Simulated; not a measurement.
# Cu2WS4, r2SCAN: a self-consistent calculation at fixed positions

Program: an electronic-structure code (development build), plane waves with its own PAW datasets. The cell is a crystal's, with a point defect. It was generated, and needn't be a real material.

## Input

Lengths are in Å, energies in eV and positions fractional. Keys for the starting density, mixing and convergence are left out.

```yaml
crystal:
  lattice:
    - [0.032844, 5.46221, -0.059731]
    - [5.36752, 0.032844, 0.038691]
    - [2.664404, 2.802761, -5.047742]
  atoms:
    - { symbol: Cu, position: [0.010191, 0.003179, 0.02082] }
    - { symbol: Cu, position: [0.984406, 0.459391, 0.995226] }
    - { symbol: W, position: [0.497822, 0.005856, 0.991693] }
    - { symbol: S, position: [0.355008, 0.340886, 0.783119] }
    - { symbol: S, position: [0.661633, 0.171989, 0.212879] }
    - { symbol: S, position: [0.889915, 0.888886, 0.776962] }
    - { symbol: S, position: [0.113676, 0.667027, 0.234425] }
kpoints:
  mp_grid: { grid: [4, 4, 4], shift: [0.0, 0.0, 0.5] }
magnetization:
  spin_polarized: false
scf:
  occupations: { method: cold, width: 0.0384 }
  lower_state_search: "off"
hamiltonian:
  pseudopotentials: { kind: paw }
  xc: r2scan
basis:
  ecutwfc: 500
```

## Result

- Free energy: -27283.5570 eV per cell, -3897.6510 eV per atom (its zero depends on the PAW datasets)
- Energy extrapolated to zero smearing: -27283.5570 eV per cell
- Valence electrons: 76
- k-points at the start of the run: 32
- Spin: not polarised

Electrons near each atom are the smooth valence density's integral over a sphere (radii in Å: Cu 1.40, W 1.40, S 1.32). The spheres may overlap, only waves up to 11 Å⁻¹ are summed, and the values aren't ionic charges.

| Atom | Electrons |
|---|---|
| Cu 1 | 19.78 |
| Cu 2 | 19.41 |
| W 3 | 12.84 |
| S 4 | 5.87 |
| S 5 | 5.94 |
| S 6 | 5.57 |
| S 7 | 5.70 |

Long-wave Fourier components of the smooth valence density, as the integral over the cell of the density times exp(-iG·r), in electrons:

| h k l | d, Å | Re | Im |
|---|---|---|---|
| 0 0 1 | 5.036 | 47.8 | -1.22 |
| 1 0 1 | 4.846 | 24.0 | -1.81 |
| 0 1 0 | 4.765 | 11.9 | -5.95 |
| 1 0 0 | 4.757 | 24.7 | 0.65 |
| 0 1 1 | 4.708 | 12.0 | -6.77 |
| 1 1 1 | 3.852 | -8.09 | -10.3 |
| 1 -1 0 | 3.804 | -8.54 | -0.44 |
| 1 -1 1 | 3.074 | -8.14 | 8.89 |
| 1 1 2 | 3.067 | -8.80 | -22.1 |
| 1 1 0 | 3.052 | -5.04 | 4.01 |
| 1 -1 -1 | 2.999 | -6.13 | -6.41 |
| 1 0 2 | 2.889 | 20.5 | -2.99 |
| 0 1 -1 | 2.865 | 6.76 | -3.39 |
| 1 0 -1 | 2.832 | 20.6 | 2.58 |

This state isn't known to be the ground state.
